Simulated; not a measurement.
# Mo4As4S4, r2SCAN: a self-consistent calculation at fixed positions

Program: an electronic-structure code (development build), plane waves with its own PAW datasets. The cell is a known structure type with other elements put in, at an estimated volume. It was generated, and needn't be a real material.

## Input

Lengths are in Å, energies in eV and positions fractional. Keys for the starting density, mixing and convergence are left out.

```yaml
crystal:
  lattice:
    - [5.929106, 0.0, 0.0]
    - [0.0, 5.849759, 0.0]
    - [-2.196647, 0.0, 5.514052]
  atoms:
    - { symbol: Mo, position: [0.28353, 0.99357, 0.29429] }
    - { symbol: Mo, position: [0.71647, 0.49357, 0.20571] }
    - { symbol: Mo, position: [0.71647, 0.00643, 0.70571] }
    - { symbol: Mo, position: [0.28353, 0.50643, 0.79429] }
    - { symbol: As, position: [0.14746, 0.13055, 0.86937] }
    - { symbol: As, position: [0.85254, 0.63055, 0.63063] }
    - { symbol: As, position: [0.85254, 0.86945, 0.13063] }
    - { symbol: As, position: [0.14746, 0.36945, 0.36937] }
    - { symbol: S, position: [0.6551, 0.1311, 0.3211] }
    - { symbol: S, position: [0.3449, 0.6311, 0.1789] }
    - { symbol: S, position: [0.3449, 0.8689, 0.6789] }
    - { symbol: S, position: [0.6551, 0.3689, 0.8211] }
kpoints:
  mp_grid: { grid: [3, 3, 3], shift: [0.5, 0.0, 0.0] }
magnetization:
  spin_polarized: false
scf:
  occupations: { method: fermi_dirac, width: 0.0296 }
  lower_state_search: "off"
hamiltonian:
  pseudopotentials: { kind: paw }
  xc: r2scan
basis:
  ecutwfc: 500
```

## Result

- Free energy: -42952.9104 eV per cell, -3579.4092 eV per atom (its zero depends on the PAW datasets)
- Energy extrapolated to zero smearing: -42952.8918 eV per cell
- Valence electrons: 140
- k-points at the start of the run: 10
- Spin: not polarised

Electrons near each atom are the smooth valence density's integral over a sphere (radii in Å: Mo 1.40, As 1.40, S 1.32). The spheres may overlap, only waves up to 11 Å⁻¹ are summed, and the values aren't ionic charges.

| Atom | Electrons |
|---|---|
| Mo 1 | 13.23 |
| Mo 2 | 13.23 |
| Mo 3 | 13.23 |
| Mo 4 | 13.23 |
| As 5 | 14.43 |
| As 6 | 14.43 |
| As 7 | 14.43 |
| As 8 | 14.43 |
| S 9 | 5.82 |
| S 10 | 5.82 |
| S 11 | 5.82 |
| S 12 | 5.82 |

Long-wave Fourier components of the smooth valence density, as its integral over the cell times exp(-iG·r), in electrons:

| h k l | d, Å | Re | Im |
|---|---|---|---|
| 1 0 0 | 5.508 | 11.3 | 0.00 |
| 0 1 1 | 4.013 | 6.59 | 0.00 |
| 0 1 -1 | 4.013 | 6.59 | 0.00 |
| 1 1 0 | 4.010 | -16.9 | 0.00 |
| 1 -1 0 | 4.010 | 16.9 | 0.00 |
| 1 1 -1 | 3.761 | 27.3 | 0.00 |
| 1 -1 -1 | 3.761 | 27.3 | 0.00 |
| 1 0 -2 | 2.939 | -33.7 | 0.00 |
| 0 2 0 | 2.925 | 26.4 | 0.00 |
| 1 1 1 | 2.893 | 6.76 | 0.00 |
| 1 -1 1 | 2.893 | 6.76 | 0.00 |
| 0 0 2 | 2.757 | -32.1 | 0.00 |
| 2 0 0 | 2.754 | -39.4 | 0.00 |
| 1 1 -2 | 2.626 | -15.9 | 0.00 |

This state isn't known to be the ground state.
